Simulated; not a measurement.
# Si2Mn2Nd, r2SCAN: a self-consistent calculation at fixed positions

Program: an electronic-structure code (development build), plane waves with its own PAW datasets. The cell matches entry 1541143 of the Crystallography Open Database, at 0.986 times its volume per atom.

## Input

Lengths are in Å, energies in eV and positions fractional. Keys for the starting density, mixing and convergence are left out.

```yaml
crystal:
  lattice:
    - [-1.99214535, 1.99214535, 5.33295767]
    - [1.99214535, -1.99214535, 5.33295767]
    - [1.99214535, 1.99214535, -5.33295767]
  atoms:
    - { symbol: Si, position: [0.378, 0.378, 0.0] }
    - { symbol: Si, position: [0.622, 0.622, 0.0] }
    - { symbol: Mn, position: [0.75, 0.25, 0.5], spin: 4.5 }
    - { symbol: Mn, position: [0.25, 0.75, 0.5], spin: -4.5 }
    - { symbol: Nd, position: [0.0, 0.0, 0.0], spin: 3.0 }
  symmetry: { detect: false, time_reversal: true }
kpoints:
  mp_grid: { grid: [5, 5, 6], shift: [0.0, 0.0, 0.0] }
magnetization:
  spin_polarized: true
scf:
  occupations: { method: fermi_dirac }
  lower_state_search: "off"
hamiltonian:
  pseudopotentials: { kind: paw }
  xc: r2scan
basis:
  ecutwfc: 500
```

## Result

- Free energy: -16434.4309 eV per cell, -3286.8862 eV per atom (its zero depends on the PAW datasets)
- Energy extrapolated to zero smearing: -16434.3700 eV per cell
- Valence electrons: 52
- k-points at the start of the run: 76
- Spin: collinear
- Total spin moment of the cell: about 3.2 μB

Electrons near each atom are the smooth valence density's integral over a sphere (radii in Å: Si 1.40, Mn 1.40, Nd 1.40). The spheres may overlap, only waves up to 11 Å⁻¹ are summed, and the values aren't ionic charges. The spin moments are the program's own, from other spheres that don't overlap.

| Atom | Electrons | Spin moment, μB |
|---|---|---|
| Si 1 | 3.72 | -0.01 |
| Si 2 | 3.72 | -0.01 |
| Mn 3 | 14.64 | 3.15 |
| Mn 4 | 14.63 | -3.20 |
| Nd 5 | 11.56 | 3.17 |

Long-wave Fourier components of the smooth valence density, as its integral over the cell times exp(-iG·r), in electrons:

| h k l | d, Å | Re | Im |
|---|---|---|---|
| 1 1 -1 | 5.333 | -15.5 | -0.01 |
| 1 0 -1 | 3.732 | 5.69 | 0.00 |
| 0 1 0 | 3.732 | 5.69 | -0.01 |
| 0 1 -1 | 3.732 | 5.70 | 0.00 |
| 1 0 0 | 3.732 | 5.69 | 0.00 |
| 0 0 1 | 2.817 | -12.2 | 0.00 |
| 1 -1 0 | 2.817 | -12.2 | 0.01 |
| 2 2 -2 | 2.667 | 23.1 | -0.01 |
| 1 2 -2 | 2.653 | 6.54 | -0.01 |
| 1 2 -1 | 2.653 | 6.54 | 0.00 |
| 2 1 -2 | 2.653 | 6.54 | 0.00 |
| 2 1 -1 | 2.653 | 6.53 | -0.01 |
| 0 2 -1 | 2.491 | 23.2 | -0.01 |
| 1 1 -2 | 2.491 | 23.2 | 0.00 |

This state isn't known to be the ground state. An open f shell has many self-consistent states, and a run often ends in a higher one.
